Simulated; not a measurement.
# Cu2F4H4, r2SCAN +U: a self-consistent calculation at fixed positions

Program: an electronic-structure code (development build), plane waves with its own PAW datasets. The cell is a known structure type with other elements put in, at an estimated volume. It was generated, and needn't be a real material.

## Input

Lengths are in Å, energies in eV and positions fractional. Keys for the starting density, mixing and convergence are left out.

```yaml
crystal:
  lattice:
    - [1.60384943, 2.77795006, 0.0]
    - [-1.60385043, 2.77795006, 4.83449824]
    - [3.20769986, 0.0, 4.83449824]
  atoms:
    - { symbol: Cu, position: [0.0, 0.0, 0.0] }
    - { symbol: Cu, position: [0.5, 0.5, 0.5] }
    - { symbol: F, position: [0.1097, 0.557, 0.2236] }
    - { symbol: F, position: [0.6097, 0.057, 0.7236] }
    - { symbol: F, position: [0.3903, 0.943, 0.2764] }
    - { symbol: F, position: [0.8903, 0.443, 0.7764] }
    - { symbol: H, position: [0.20975, 0.43335, 0.14715] }
    - { symbol: H, position: [0.70975, 0.93335, 0.64715] }
    - { symbol: H, position: [0.29025, 0.06665, 0.35285] }
    - { symbol: H, position: [0.79025, 0.56665, 0.85285] }
kpoints:
  mp_grid: { grid: [6, 4, 4], shift: [0.5, 0.0, 0.0] }
magnetization:
  spin_polarized: true
scf:
  occupations: { method: fermi_dirac }
hamiltonian:
  pseudopotentials: { kind: paw }
  xc: r2scan
  hubbard:
    projectors: all-electron-ortho-atomic
    sites: [{ species: Cu, l: d, u_eff: 5.32 }]
basis:
  ecutwfc: 500
```

## Result

- Free energy: -16556.6674 eV per cell, -1655.6667 eV per atom (its zero depends on the PAW datasets)
- Energy extrapolated to zero smearing: -16556.6469 eV per cell
- Valence electrons: 70
- k-points at the start of the run: 48
- Spin: collinear, with every site's spin moment under 0.01 μB

Electrons near each atom are the smooth valence density's integral over a sphere (radii in Å: Cu 1.40, F 0.96, H 0.66). The spheres may overlap, only waves up to 11 Å⁻¹ are summed, and the values aren't ionic charges.

| Atom | Electrons |
|---|---|
| Cu 1 | 18.53 |
| Cu 2 | 18.53 |
| F 3 | 6.89 |
| F 4 | 6.89 |
| F 5 | 6.89 |
| F 6 | 6.89 |
| H 7 | 1.00 |
| H 8 | 1.00 |
| H 9 | 1.00 |
| H 10 | 1.00 |

Long-wave Fourier components of the smooth valence density, as its integral over the cell times exp(-iG·r), in electrons:

| h k l | d, Å | Re | Im |
|---|---|---|---|
| 0 1 1 | 4.835 | 36.1 | 0.00 |
| 0 1 -1 | 2.778 | 17.7 | 0.00 |
| 1 1 0 | 2.778 | 16.9 | 0.00 |
| 1 0 1 | 2.778 | 16.9 | 0.00 |
| 0 2 2 | 2.417 | 9.51 | 0.00 |
| 0 0 2 | 2.409 | 8.08 | 0.00 |
| 0 2 0 | 2.409 | 41.6 | 0.00 |
| 1 2 1 | 2.409 | 8.76 | 0.00 |
| 1 1 2 | 2.409 | 42.0 | 0.00 |
| 1 0 -1 | 2.409 | 42.0 | 0.00 |
| 1 -1 0 | 2.409 | 8.76 | 0.00 |
| 0 3 1 | 1.823 | 31.9 | 0.00 |
| 0 1 3 | 1.823 | 24.4 | 0.00 |
| 1 2 3 | 1.823 | 31.8 | 0.00 |

This state isn't known to be the ground state.
